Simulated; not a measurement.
# Dy4Si8Ir4, LDA: a self-consistent calculation at fixed positions

Program: an electronic-structure code (development build), plane waves with its own PAW datasets. The cell is a known structure type with other elements put in, at an estimated volume. It was generated, and needn't be a real material.

## Input

Lengths are in Å, energies in eV and positions fractional. Keys for the starting density, mixing and convergence are left out.

```yaml
crystal:
  lattice:
    - [6.533083, 0.0, 0.0]
    - [0.0, 4.179221, 0.0]
    - [0.0, 0.0, 9.881651]
  atoms:
    - { symbol: Dy, position: [0.2385, 0.25, 0.3181] }
    - { symbol: Dy, position: [0.2615, 0.75, 0.8181] }
    - { symbol: Dy, position: [0.7385, 0.25, 0.1819] }
    - { symbol: Dy, position: [0.7615, 0.75, 0.6819] }
    - { symbol: Si, position: [0.2318, 0.25, 0.0282] }
    - { symbol: Si, position: [0.2682, 0.75, 0.5282] }
    - { symbol: Si, position: [0.7318, 0.25, 0.4718] }
    - { symbol: Si, position: [0.7682, 0.75, 0.9718] }
    - { symbol: Ir, position: [0.5832, 0.25, 0.9008] }
    - { symbol: Ir, position: [0.9168, 0.75, 0.4008] }
    - { symbol: Ir, position: [0.0832, 0.25, 0.5992] }
    - { symbol: Ir, position: [0.4168, 0.75, 0.0992] }
    - { symbol: Si, position: [0.9573, 0.25, 0.8413] }
    - { symbol: Si, position: [0.5427, 0.75, 0.3413] }
    - { symbol: Si, position: [0.4573, 0.25, 0.6587] }
    - { symbol: Si, position: [0.0427, 0.75, 0.1587] }
kpoints:
  mp_grid: { grid: [3, 4, 2], shift: [0.5, 0.5, 0.5] }
magnetization:
  spin_polarized: false
scf:
  occupations: { method: fermi_dirac, width: 0.0429 }
  lower_state_search: "off"
hamiltonian:
  pseudopotentials: { kind: paw }
  xc: lda
basis:
  ecutwfc: 420
```

## Result

- Free energy: -93084.2190 eV per cell, -5817.7637 eV per atom (its zero depends on the PAW datasets)
- Energy extrapolated to zero smearing: -93083.7668 eV per cell
- Valence electrons: 180
- k-points at the start of the run: 4
- Spin: not polarised

Electrons near each atom are the smooth valence density's integral over a sphere (radii in Å: Dy 1.40, Si 1.40, Ir 1.40). The spheres may overlap, only waves up to 11 Å⁻¹ are summed, and the values aren't ionic charges.

| Atom | Electrons |
|---|---|
| Dy 1 | 18.11 |
| Dy 2 | 18.11 |
| Dy 3 | 18.11 |
| Dy 4 | 18.11 |
| Si 5 | 3.54 |
| Si 6 | 3.54 |
| Si 7 | 3.54 |
| Si 8 | 3.54 |
| Ir 9 | 16.14 |
| Ir 10 | 16.14 |
| Ir 11 | 16.14 |
| Ir 12 | 16.14 |
| Si 13 | 3.52 |
| Si 14 | 3.52 |
| Si 15 | 3.52 |
| Si 16 | 3.52 |

Long-wave Fourier components of the smooth valence density, as its integral over the cell times exp(-iG·r), in electrons:

| h k l | d, Å | Re | Im |
|---|---|---|---|
| 1 0 1 | 5.450 | -35.5 | 0.00 |
| 1 0 -1 | 5.450 | -35.5 | 0.00 |
| 0 0 2 | 4.941 | -20.5 | 0.00 |
| 1 0 2 | 3.941 | 17.2 | 0.00 |
| 1 0 -2 | 3.941 | -17.2 | 0.00 |
| 0 1 1 | 3.849 | -20.4 | 0.00 |
| 0 1 -1 | 3.849 | 20.4 | 0.00 |
| 1 1 1 | 3.316 | 35.6 | 0.00 |
| 1 1 -1 | 3.316 | 35.6 | 0.00 |
| 1 -1 1 | 3.316 | -35.6 | 0.00 |
| 1 -1 -1 | 3.316 | -35.6 | 0.00 |
| 2 0 0 | 3.267 | -32.2 | 0.00 |
| 2 0 1 | 3.102 | 11.9 | 0.00 |
| 2 0 -1 | 3.102 | -11.9 | 0.00 |

This state isn't known to be the ground state.
